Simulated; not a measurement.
# PPtHf, a composed functional with spin-orbit coupling: a self-consistent calculation at fixed positions

Program: an electronic-structure code (development build), plane waves with its own PAW datasets. The cell is a known structure type with other elements put in, at an estimated volume. It was generated, and needn't be a real material.

## Input

Lengths are in Å, energies in eV and positions fractional. Keys for the starting density, mixing and convergence are left out.

```yaml
crystal:
  lattice:
    - [1.934492, 3.350638, 0.0]
    - [-1.934492, 3.350638, 0.0]
    - [0.0, 0.0, 6.273478]
  atoms:
    - { symbol: P, position: [0.3333, 0.3334, 0.226] }
    - { symbol: Pt, position: [0.3333, 0.3334, 0.631] }
    - { symbol: Hf, position: [0.0, 0.0, 0.0] }
kpoints:
  mp_grid: { grid: [3, 3, 2], shift: [0, 0, 0] }
magnetization:
  noncollinear: true
  spin_orbit: true
scf:
  occupations: { method: fermi_dirac, width: 0.0288 }
hamiltonian:
  pseudopotentials: { kind: paw_fr }
  xc: { exchange: pbe, correlation: pbe, exx: { coeff: 0.244 } }
basis:
  ecutwfc: 420
```

## Result

The hybrid ran on the mesh above. Its free energy and density were then corrected to a 5×5×3 mesh, by adding the change that a PBE run showed between the two meshes.

- Free energy: -29012.4893 eV per cell, -9670.8298 eV per atom (its zero depends on the PAW datasets)
- Valence electrons: 49
- k-points at the start of the run: 8
- Spin: spinor wavefunctions, with every site's spin moment under 0.01 μB

Electrons near each atom are the smooth valence density's integral over a sphere (radii in Å: P 1.39, Pt 1.40, Hf 1.40). The spheres may overlap, only waves up to 11 Å⁻¹ are summed, and the values aren't ionic charges.

| Atom | Electrons |
|---|---|
| P 1 | 4.57 |
| Pt 2 | 16.66 |
| Hf 3 | 23.61 |

Long-wave Fourier components of the smooth valence density, as its integral over the cell times exp(-iG·r), in electrons:

| h k l | d, Å | Re | Im |
|---|---|---|---|
| 0 0 1 | 6.274 | 12.9 | 7.75 |
| 0 1 0 | 3.351 | 11.3 | -12.2 |
| 1 0 0 | 3.351 | 11.4 | -12.2 |
| 1 1 0 | 3.351 | 11.4 | 12.2 |
| 0 0 2 | 3.137 | 14.9 | -12.1 |
| 0 1 1 | 2.955 | 25.9 | 2.81 |
| 0 1 -1 | 2.955 | 15.2 | 9.03 |
| 1 0 1 | 2.955 | 25.9 | 2.82 |
| 1 0 -1 | 2.955 | 15.2 | 9.02 |
| 1 1 1 | 2.955 | 15.2 | -9.02 |
| 1 1 -1 | 2.955 | 25.9 | -2.82 |
| 0 1 2 | 2.290 | 7.61 | 5.11 |
| 0 1 -2 | 2.290 | 21.8 | -3.04 |
| 1 0 2 | 2.290 | 7.61 | 5.11 |

This state isn't known to be the ground state.
